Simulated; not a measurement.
# In4Tb2Sb2Ni, a composed functional: a self-consistent calculation at fixed positions

Program: an electronic-structure code (development build), plane waves with its own PAW datasets. The cell is a known structure type with other elements put in, at an estimated volume. It was generated, and needn't be a real material.

## Input

Lengths are in Å, energies in eV and positions fractional. Keys for the starting density, mixing and convergence are left out.

```yaml
crystal:
  lattice:
    - [0.0, 4.63346733, 0.0]
    - [4.63346733, 0.0, 0.0]
    - [2.31673317, 2.31673317, -10.83882403]
  atoms:
    - { symbol: In, position: [0.0672, 0.5672, 0.8656] }
    - { symbol: In, position: [0.5672, 0.0672, 0.8656] }
    - { symbol: In, position: [0.9328, 0.4328, 0.1344] }
    - { symbol: In, position: [0.4328, 0.9328, 0.1344] }
    - { symbol: Tb, position: [0.1864, 0.1864, 0.6272] }
    - { symbol: Tb, position: [0.8136, 0.8136, 0.3728] }
    - { symbol: Sb, position: [0.3383, 0.3383, 0.3234] }
    - { symbol: Sb, position: [0.6617, 0.6617, 0.6766] }
    - { symbol: Ni, position: [0.0, 0.0, 0.0] }
kpoints:
  mp_grid: { grid: [4, 4, 2], shift: [0.0, 0.0, 0.5] }
magnetization:
  spin_polarized: false
scf:
  occupations: { method: gaussian, width: 0.192 }
  lower_state_search: "off"
hamiltonian:
  pseudopotentials: { kind: paw }
  xc:
    exchange: { pbe: { weight: 1.0, kappa: 0.596, mu: 0.1903 } }
    correlation: { pbe: { weight: 1.0, beta: 0.0333 } }
basis:
  ecutwfc: 420
```

## Result

- Free energy: -60967.2649 eV per cell, -6774.1405 eV per atom (its zero depends on the PAW datasets)
- Energy extrapolated to zero smearing: -60966.6135 eV per cell
- Valence electrons: 138
- k-points at the start of the run: 10
- Spin: not polarised

Electrons near each atom are the smooth valence density's integral over a sphere (radii in Å: In 1.40, Tb 1.40, Sb 1.40, Ni 1.38). The spheres may overlap, only waves up to 11 Å⁻¹ are summed, and the values aren't ionic charges.

| Atom | Electrons |
|---|---|
| In 1 | 11.52 |
| In 2 | 11.52 |
| In 3 | 11.52 |
| In 4 | 11.52 |
| Tb 5 | 16.82 |
| Tb 6 | 16.82 |
| Sb 7 | 13.21 |
| Sb 8 | 13.21 |
| Ni 9 | 17.58 |

Long-wave Fourier components of the smooth valence density, as its integral over the cell times exp(-iG·r), in electrons:

| h k l | d, Å | Re | Im |
|---|---|---|---|
| 0 0 1 | 10.839 | 12.5 | 0.00 |
| 0 0 2 | 5.419 | -4.56 | 0.00 |
| 0 1 0 | 4.531 | 15.2 | 0.00 |
| 1 0 0 | 4.531 | 15.2 | 0.00 |
| 0 1 1 | 4.531 | 15.2 | 0.00 |
| 1 0 1 | 4.531 | 15.2 | 0.00 |
| 0 1 -1 | 3.901 | 11.0 | 0.00 |
| 1 0 -1 | 3.901 | 11.0 | 0.00 |
| 0 1 2 | 3.901 | 10.9 | 0.00 |
| 1 0 2 | 3.901 | 10.9 | 0.00 |
| 0 0 3 | 3.613 | 25.7 | 0.00 |
| 1 1 1 | 3.276 | 25.5 | 0.00 |
| 1 -1 0 | 3.276 | 25.5 | 0.00 |
| 0 1 -2 | 3.166 | 29.3 | 0.00 |

This state isn't known to be the ground state.
